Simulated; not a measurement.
# Rh2O6Y2, r2SCAN +U: a self-consistent calculation at fixed positions

Program: an electronic-structure code (development build), plane waves with its own PAW datasets. The cell is a known structure type with other elements put in, at an estimated volume. It was generated, and needn't be a real material.

## Input

Lengths are in Å, energies in eV and positions fractional. Keys for the starting density, mixing and convergence are left out.

```yaml
crystal:
  lattice:
    - [4.15178629, 0.0, 0.0]
    - [0.0, 4.15178629, 0.0]
    - [0.0, 0.0, 8.30357257]
  atoms:
    - { symbol: Rh, position: [0.0, 0.0, 0.0], spin: 4.0 }
    - { symbol: Rh, position: [0.0, 0.0, 0.5], spin: 4.0 }
    - { symbol: O, position: [0.5, 0.0, 0.0] }
    - { symbol: O, position: [0.5, 0.0, 0.5] }
    - { symbol: O, position: [0.0, 0.5, 0.0] }
    - { symbol: O, position: [0.0, 0.5, 0.5] }
    - { symbol: O, position: [0.0, 0.0, 0.25] }
    - { symbol: O, position: [0.0, 0.0, 0.75] }
    - { symbol: "Y", position: [0.5, 0.5, 0.25] }
    - { symbol: "Y", position: [0.5, 0.5, 0.75] }
kpoints:
  mp_grid: { grid: [4, 4, 2], shift: [0.5, 0.5, 0.0] }
magnetization:
  spin_polarized: true
scf:
  occupations: { method: gaussian, width: 0.0604 }
hamiltonian:
  pseudopotentials: { kind: paw }
  xc: r2scan
  hubbard:
    projectors: all-electron-ortho-atomic
    sites: [{ species: Rh, l: d, u_eff: 3.86 }]
basis:
  ecutwfc: 500
```

## Result

- Free energy: -23958.7423 eV per cell, -2395.8742 eV per atom (its zero depends on the PAW datasets)
- Energy extrapolated to zero smearing: -23958.7423 eV per cell
- Valence electrons: 92
- k-points at the start of the run: 6
- Spin: collinear, with every site's spin moment under 0.01 μB

Electrons near each atom are the smooth valence density's integral over a sphere (radii in Å: Rh 1.40, O 0.95, Y 1.40). The spheres may overlap, only waves up to 11 Å⁻¹ are summed, and the values aren't ionic charges.

| Atom | Electrons |
|---|---|
| Rh 1 | 16.35 |
| Rh 2 | 16.35 |
| O 3 | 5.62 |
| O 4 | 5.62 |
| O 5 | 5.62 |
| O 6 | 5.62 |
| O 7 | 5.63 |
| O 8 | 5.63 |
| Y 9 | 8.36 |
| Y 10 | 8.36 |

Long-wave Fourier components of the smooth valence density, as the integral over the cell of the density times exp(-iG·r), in electrons:

| h k l | d, Å | Re | Im |
|---|---|---|---|
| 0 1 0 | 4.152 | 22.8 | 0.00 |
| 1 0 0 | 4.152 | 22.8 | 0.00 |
| 0 0 2 | 4.152 | 22.8 | 0.00 |
| 1 1 0 | 2.936 | 21.7 | 0.00 |
| 1 -1 0 | 2.936 | 21.7 | 0.00 |
| 0 1 2 | 2.936 | 21.7 | 0.00 |
| 0 1 -2 | 2.936 | 21.7 | 0.00 |
| 1 0 2 | 2.936 | 21.7 | 0.00 |
| 1 0 -2 | 2.936 | 21.7 | 0.00 |
| 1 1 2 | 2.397 | -13.1 | 0.00 |
| 1 1 -2 | 2.397 | -13.1 | 0.00 |
| 1 -1 2 | 2.397 | -13.1 | 0.00 |
| 1 -1 -2 | 2.397 | -13.1 | 0.00 |
| 0 2 0 | 2.076 | 39.0 | 0.00 |

This state isn't known to be the ground state.
